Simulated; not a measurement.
# LaFe2O4, r2SCAN: a self-consistent calculation at fixed positions

Program: an electronic-structure code (development build), plane waves with its own PAW datasets. The cell is a known structure type with other elements put in, then strained and with its atoms displaced. It was generated, and needn't be a real material.

## Input

Lengths are in Å, energies in eV and positions fractional. Keys for the starting density, mixing and convergence are left out.

```yaml
crystal:
  lattice:
    - [3.528637, 0.017431, 0.031282]
    - [-1.749222, 3.116674, 0.021064]
    - [-1.683673, 1.135524, 8.58005]
  atoms:
    - { symbol: La, position: [0.023173, 0.026466, 0.009867] }
    - { symbol: Fe, position: [0.216779, 0.840056, 0.631434] }
    - { symbol: Fe, position: [0.707922, 0.115468, 0.349621] }
    - { symbol: O, position: [0.249317, 0.709641, 0.891303] }
    - { symbol: O, position: [0.713819, 0.28389, 0.116327] }
    - { symbol: O, position: [0.075927, 0.870546, 0.364493] }
    - { symbol: O, position: [0.816286, 0.065159, 0.593659] }
kpoints:
  mp_grid: { grid: [6, 6, 2], shift: [0.5, 0.5, 0.5] }
magnetization:
  spin_polarized: true
scf:
  occupations: { method: fermi_dirac }
hamiltonian:
  pseudopotentials: { kind: paw }
  xc: r2scan
basis:
  ecutwfc: 500
```

## Result

- Free energy: -17514.1480 eV per cell, -2502.0211 eV per atom (its zero depends on the PAW datasets)
- Energy extrapolated to zero smearing: -17514.1032 eV per cell
- Valence electrons: 67
- k-points at the start of the run: 36
- Spin: collinear
- Total spin moment of the cell: about 9.0 μB

Electrons near each atom are the smooth valence density's integral over a sphere (radii in Å: La 1.40, Fe 1.40, O 0.95). The spheres may overlap, only waves up to 11 Å⁻¹ are summed, and the values aren't ionic charges. The spin moments are the program's own, from other spheres that don't overlap.

| Atom | Electrons | Spin moment, μB |
|---|---|---|
| La 1 | 8.66 | 0.01 |
| Fe 2 | 15.42 | 3.45 |
| Fe 3 | 15.65 | 3.59 |
| O 4 | 5.78 | 0.10 |
| O 5 | 5.84 | 0.15 |
| O 6 | 5.72 | 0.37 |
| O 7 | 5.74 | 0.30 |

Long-wave Fourier components of the smooth valence density, as its integral over the cell times exp(-iG·r), in electrons:

| h k l | d, Å | Re | Im |
|---|---|---|---|
| 0 0 1 | 8.581 | -9.35 | -3.07 |
| 0 0 2 | 4.290 | 4.32 | -1.13 |
| 0 1 0 | 3.093 | 24.2 | 2.85 |
| 1 0 0 | 3.073 | 8.61 | 1.15 |
| 0 1 1 | 3.053 | -27.7 | -6.13 |
| 1 -1 -1 | 3.037 | 4.82 | -0.10 |
| 1 0 -1 | 2.982 | -19.5 | -4.27 |
| 1 -1 0 | 2.979 | -20.6 | -2.29 |
| 0 0 3 | 2.860 | 22.6 | 4.95 |
| 1 0 1 | 2.811 | 17.2 | 0.82 |
| 0 1 -1 | 2.785 | 2.86 | -0.50 |
| 1 -1 -2 | 2.760 | 13.4 | 1.38 |
| 0 1 2 | 2.700 | 3.92 | 0.81 |
| 1 -1 1 | 2.635 | 9.53 | 0.80 |

This state isn't known to be the ground state.
